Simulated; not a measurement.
# Pr4Cu2P4F2, r2SCAN: a self-consistent calculation at fixed positions

Program: an electronic-structure code (development build), plane waves with its own PAW datasets. The cell is a known structure type with other elements put in, at an estimated volume. It was generated, and needn't be a real material.

## Input

Lengths are in Å, energies in eV and positions fractional. Keys for the starting density, mixing and convergence are left out.

```yaml
crystal:
  lattice:
    - [0.0, 4.250243, 0.0]
    - [7.558088, -2.125122, 0.0]
    - [-1.024474, 2.125122, -7.547924]
  atoms:
    - { symbol: Pr, position: [0.13209, 0.95247, 0.68829] }
    - { symbol: Pr, position: [0.86791, 0.04753, 0.31171] }
    - { symbol: Pr, position: [0.17322, 0.61468, 0.26824] }
    - { symbol: Pr, position: [0.82678, 0.38532, 0.73176] }
    - { symbol: Cu, position: [0.4117, 0.69816, 0.87476] }
    - { symbol: Cu, position: [0.5883, 0.30184, 0.12524] }
    - { symbol: P, position: [0.1487, 0.2689, 0.9715] }
    - { symbol: P, position: [0.8513, 0.7311, 0.0285] }
    - { symbol: P, position: [0.5495, 0.646, 0.547] }
    - { symbol: P, position: [0.4505, 0.354, 0.453] }
    - { symbol: F, position: [0.277, 0.9241, 0.3701] }
    - { symbol: F, position: [0.723, 0.0759, 0.6299] }
kpoints:
  mp_grid: { grid: [5, 3, 3], shift: [0.5, 0.5, 0.0] }
magnetization:
  spin_polarized: false
scf:
  occupations: { method: fermi_dirac }
  lower_state_search: standard
hamiltonian:
  pseudopotentials: { kind: paw }
  xc: r2scan
basis:
  ecutwfc: 500
```

## Result

- Free energy: -45723.1838 eV per cell, -3810.2653 eV per atom (its zero depends on the PAW datasets)
- Energy extrapolated to zero smearing: -45722.5189 eV per cell
- Valence electrons: 124
- k-points at the start of the run: 23
- Spin: not polarised

Electrons near each atom are the smooth valence density's integral over a sphere (radii in Å: Pr 1.40, Cu 1.40, P 1.39, F 0.96). The spheres may overlap, only waves up to 11 Å⁻¹ are summed, and the values aren't ionic charges.

| Atom | Electrons |
|---|---|
| Pr 1 | 10.40 |
| Pr 2 | 10.40 |
| Pr 3 | 10.41 |
| Pr 4 | 10.41 |
| Cu 5 | 18.55 |
| Cu 6 | 18.55 |
| P 7 | 4.55 |
| P 8 | 4.55 |
| P 9 | 4.67 |
| P 10 | 4.67 |
| F 11 | 6.80 |
| F 12 | 6.80 |

Long-wave Fourier components of the smooth valence density, as its integral over the cell times exp(-iG·r), in electrons:

| h k l | d, Å | Re | Im |
|---|---|---|---|
| 0 0 1 | 7.548 | 5.88 | 0.00 |
| 0 1 0 | 7.489 | -1.54 | 0.00 |
| 0 1 -1 | 5.715 | -5.73 | 0.00 |
| 0 1 1 | 4.991 | -29.2 | 0.00 |
| 1 0 0 | 3.984 | -13.8 | 0.00 |
| 1 -1 1 | 3.984 | -13.8 | 0.00 |
| 1 0 1 | 3.911 | -13.4 | 0.00 |
| 1 -1 0 | 3.911 | -13.4 | 0.00 |
| 0 0 2 | 3.774 | -15.9 | 0.00 |
| 0 2 0 | 3.745 | -11.3 | 0.00 |
| 0 1 -2 | 3.569 | 27.3 | 0.00 |
| 0 2 -1 | 3.550 | -30.6 | 0.00 |
| 1 0 -1 | 3.232 | -15.5 | 0.00 |
| 1 -1 2 | 3.232 | -15.5 | 0.00 |

This state isn't known to be the ground state.
